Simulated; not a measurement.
# As6Ga2In2, a composed functional: a self-consistent calculation at fixed positions

Program: an electronic-structure code (development build), plane waves with its own PAW datasets. The cell is a known structure type with other elements put in, then strained and with its atoms displaced. It was generated, and needn't be a real material.

## Input

Lengths are in Å, energies in eV and positions fractional. Keys for the starting density, mixing and convergence are left out.

```yaml
crystal:
  lattice:
    - [1.930495, 3.388554, 0.005415]
    - [-1.916098, 3.380242, -0.028699]
    - [0.12408, -0.048894, 14.033416]
  atoms:
    - { symbol: As, position: [0.290773, 0.323841, 0.090614] }
    - { symbol: As, position: [0.640462, 0.696318, 0.588634] }
    - { symbol: As, position: [0.27503, 0.322863, 0.416216] }
    - { symbol: As, position: [0.597364, 0.657924, 0.915238] }
    - { symbol: As, position: [0.98473, 0.005256, 0.242944] }
    - { symbol: As, position: [0.982224, 0.088072, 0.753133] }
    - { symbol: Ga, position: [0.410428, 0.28463, 0.242645] }
    - { symbol: Ga, position: [0.603055, 0.631857, 0.728624] }
    - { symbol: In, position: [0.016821, 0.987568, 0.006628] }
    - { symbol: In, position: [0.946031, 0.992758, 0.509403] }
kpoints:
  mp_grid: { grid: [3, 3, 1], shift: [0, 0, 0] }
magnetization:
  spin_polarized: false
scf:
  occupations: { method: fermi_dirac, width: 0.0244 }
hamiltonian:
  pseudopotentials: { kind: paw }
  xc:
    exchange: pbe
    correlation: pbe
    exx: { coeff: 0.191, omega: 0.248 }
basis:
  ecutwfc: 420
```

## Result

The hybrid ran on the mesh above. Its free energy and density were then corrected to a 5×5×2 mesh, by adding the change that a PBE run showed between the two meshes.

- Free energy: -47896.7122 eV per cell, -4789.6712 eV per atom (its zero depends on the PAW datasets)
- Valence electrons: 142
- k-points at the start of the run: 5
- Spin: not polarised

Electrons near each atom are the smooth valence density's integral over a sphere (radii in Å: As 1.40, Ga 1.40, In 1.40). The spheres may overlap, only waves up to 11 Å⁻¹ are summed, and the values aren't ionic charges.

| Atom | Electrons |
|---|---|
| As 1 | 14.51 |
| As 2 | 14.79 |
| As 3 | 14.19 |
| As 4 | 14.22 |
| As 5 | 14.67 |
| As 6 | 14.79 |
| Ga 7 | 13.30 |
| Ga 8 | 13.67 |
| In 9 | 11.97 |
| In 10 | 11.96 |

Long-wave Fourier components of the smooth valence density, as its integral over the cell times exp(-iG·r), in electrons:

| h k l | d, Å | Re | Im |
|---|---|---|---|
| 0 0 1 | 14.031 | -0.31 | 0.06 |
| 0 0 2 | 7.016 | -2.65 | -8.08 |
| 0 0 3 | 4.677 | -0.22 | 1.23 |
| 0 0 4 | 3.508 | 31.3 | 6.22 |
| 1 1 0 | 3.384 | 11.3 | -8.25 |
| 1 0 0 | 3.350 | 1.59 | -1.70 |
| 0 1 0 | 3.338 | 8.78 | -7.42 |
| 1 1 -1 | 3.295 | -34.4 | -11.2 |
| 1 1 1 | 3.285 | 46.6 | 6.38 |
| 1 0 1 | 3.268 | -30.1 | -10.8 |
| 0 1 -1 | 3.261 | 30.1 | 3.71 |
| 1 0 -1 | 3.250 | 28.4 | -0.81 |
| 0 1 1 | 3.233 | -31.0 | -7.48 |
| 1 1 -2 | 3.057 | -13.1 | 1.26 |

This state isn't known to be the ground state.
